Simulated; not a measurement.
# O6Bi2Ag2, a composed functional: a self-consistent calculation at fixed positions

Program: an electronic-structure code (development build), plane waves with its own PAW datasets. The cell is disordered. It was generated, and needn't be a real material.

## Input

Lengths are in Å, energies in eV and positions fractional. Keys for the starting density, mixing and convergence are left out.

```yaml
crystal:
  lattice:
    - [5.174866, 0.027355, -0.035635]
    - [0.084479, 6.739028, 0.249416]
    - [0.137376, 0.774852, 4.705977]
  atoms:
    - { symbol: O, position: [0.762384, 0.082364, 0.320819] }
    - { symbol: O, position: [0.961913, 0.256757, 0.800269] }
    - { symbol: O, position: [0.607094, 0.609839, 0.979939] }
    - { symbol: O, position: [0.364023, 0.444266, 0.516212] }
    - { symbol: O, position: [0.925545, 0.444954, 0.063692] }
    - { symbol: O, position: [0.26262, 0.65352, 0.815649] }
    - { symbol: Bi, position: [0.376155, 0.280387, 0.066308] }
    - { symbol: Bi, position: [0.882491, 0.595306, 0.511075] }
    - { symbol: Ag, position: [0.38724, 0.822752, 0.30497] }
    - { symbol: Ag, position: [0.908867, 0.894093, 0.925369] }
kpoints:
  mp_grid: { grid: [4, 3, 4], shift: [0.5, 0.5, 0.5] }
magnetization:
  spin_polarized: false
scf:
  occupations: { method: fermi_dirac, width: 0.0152 }
  lower_state_search: "off"
hamiltonian:
  pseudopotentials: { kind: paw }
  xc: { exchange: { slater: 0.87, rpw86: 0.13 }, correlation: pbe }
basis:
  ecutwfc: 420
```

## Result

- Free energy: -42259.6523 eV per cell, -4225.9652 eV per atom (its zero depends on the PAW datasets)
- Energy extrapolated to zero smearing: -42259.6504 eV per cell
- Valence electrons: 104
- k-points at the start of the run: 24
- Spin: not polarised

Electrons near each atom are the smooth valence density's integral over a sphere (radii in Å: O 0.95, Bi 1.40, Ag 1.40). The spheres may overlap, only waves up to 11 Å⁻¹ are summed, and the values aren't ionic charges.

| Atom | Electrons |
|---|---|
| O 1 | 5.25 |
| O 2 | 5.30 |
| O 3 | 5.31 |
| O 4 | 5.33 |
| O 5 | 5.30 |
| O 6 | 5.29 |
| Bi 7 | 12.41 |
| Bi 8 | 12.47 |
| Ag 9 | 17.83 |
| Ag 10 | 17.80 |

Long-wave Fourier components of the smooth valence density, as its integral over the cell times exp(-iG·r), in electrons:

| h k l | d, Å | Re | Im |
|---|---|---|---|
| 0 1 0 | 6.609 | -5.16 | 16.7 |
| 1 0 0 | 5.173 | 3.92 | 0.94 |
| 0 0 1 | 4.675 | 13.9 | -7.21 |
| 0 1 1 | 4.234 | 10.3 | -13.4 |
| 1 1 0 | 4.100 | 0.74 | 4.75 |
| 1 -1 0 | 4.048 | 4.07 | 3.75 |
| 1 0 1 | 3.503 | -0.38 | 22.3 |
| 0 1 -1 | 3.502 | 5.45 | 0.94 |
| 1 0 -1 | 3.435 | 12.3 | -16.5 |
| 1 1 1 | 3.320 | -6.49 | 13.3 |
| 0 2 0 | 3.304 | -5.73 | 12.4 |
| 1 -1 -1 | 3.235 | 18.8 | -15.6 |
| 0 2 1 | 2.993 | 0.27 | 16.2 |
| 1 -1 1 | 2.911 | 18.5 | 12.5 |

This state isn't known to be the ground state.
